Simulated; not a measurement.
# Sm2W4, PBE: a self-consistent calculation at fixed positions

Program: an electronic-structure code (development build), plane waves with its own PAW datasets. The cell is a known structure type with other elements put in, then strained and with its atoms displaced. It was generated, and needn't be a real material.

## Input

Lengths are in Å, energies in eV and positions fractional. Keys for the starting density, mixing and convergence are left out.

```yaml
crystal:
  lattice:
    - [0.097277, 4.324972, 4.256117]
    - [4.401496, 0.020253, 4.333141]
    - [4.427023, 4.427523, -0.005273]
  atoms:
    - { symbol: Sm, position: [0.039601, 0.970347, 0.022741] }
    - { symbol: Sm, position: [0.208284, 0.319805, 0.214977] }
    - { symbol: W, position: [0.675714, 0.622532, 0.59568] }
    - { symbol: W, position: [0.118704, 0.608383, 0.573267] }
    - { symbol: W, position: [0.583844, 0.612491, 0.148591] }
    - { symbol: W, position: [0.63577, 0.112301, 0.642902] }
kpoints:
  mp_grid: { grid: [4, 4, 4], shift: [0.5, 0.0, 0.5] }
magnetization:
  spin_polarized: false
scf:
  occupations: { method: fermi_dirac }
  lower_state_search: "off"
hamiltonian:
  pseudopotentials: { kind: paw }
  xc: pbe
basis:
  ecutwfc: 420
```

## Result

- Free energy: -58012.8290 eV per cell, -9668.8048 eV per atom (its zero depends on the PAW datasets)
- Energy extrapolated to zero smearing: -58011.9952 eV per cell
- Valence electrons: 88
- k-points at the start of the run: 32
- Spin: not polarised

Electrons near each atom are the smooth valence density's integral over a sphere (radii in Å: Sm 1.40, W 1.40). The spheres may overlap, only waves up to 11 Å⁻¹ are summed, and the values aren't ionic charges.

| Atom | Electrons |
|---|---|
| Sm 1 | 13.63 |
| Sm 2 | 13.63 |
| W 3 | 12.11 |
| W 4 | 12.22 |
| W 5 | 12.06 |
| W 6 | 11.94 |

Long-wave Fourier components of the smooth valence density, as its integral over the cell times exp(-iG·r), in electrons:

| h k l | d, Å | Re | Im |
|---|---|---|---|
| 0 0 1 | 5.064 | -4.20 | -3.15 |
| 1 1 1 | 5.056 | 2.27 | -9.83 |
| 0 1 0 | 5.027 | -9.44 | 5.58 |
| 1 0 0 | 4.908 | 1.73 | 1.01 |
| 1 0 1 | 4.364 | -7.59 | -10.2 |
| 0 1 1 | 4.364 | 7.64 | 4.11 |
| 1 1 0 | 4.296 | -1.11 | 2.22 |
| 1 1 2 | 3.131 | 14.6 | 2.42 |
| 0 1 -1 | 3.092 | 15.5 | -8.65 |
| 1 2 1 | 3.088 | 15.6 | 3.43 |
| 1 -1 0 | 3.043 | 14.1 | 2.36 |
| 1 0 -1 | 3.036 | 17.3 | -4.70 |
| 2 1 1 | 3.033 | 16.9 | 0.36 |
| 1 0 2 | 2.659 | 15.3 | 7.47 |

This state isn't known to be the ground state.
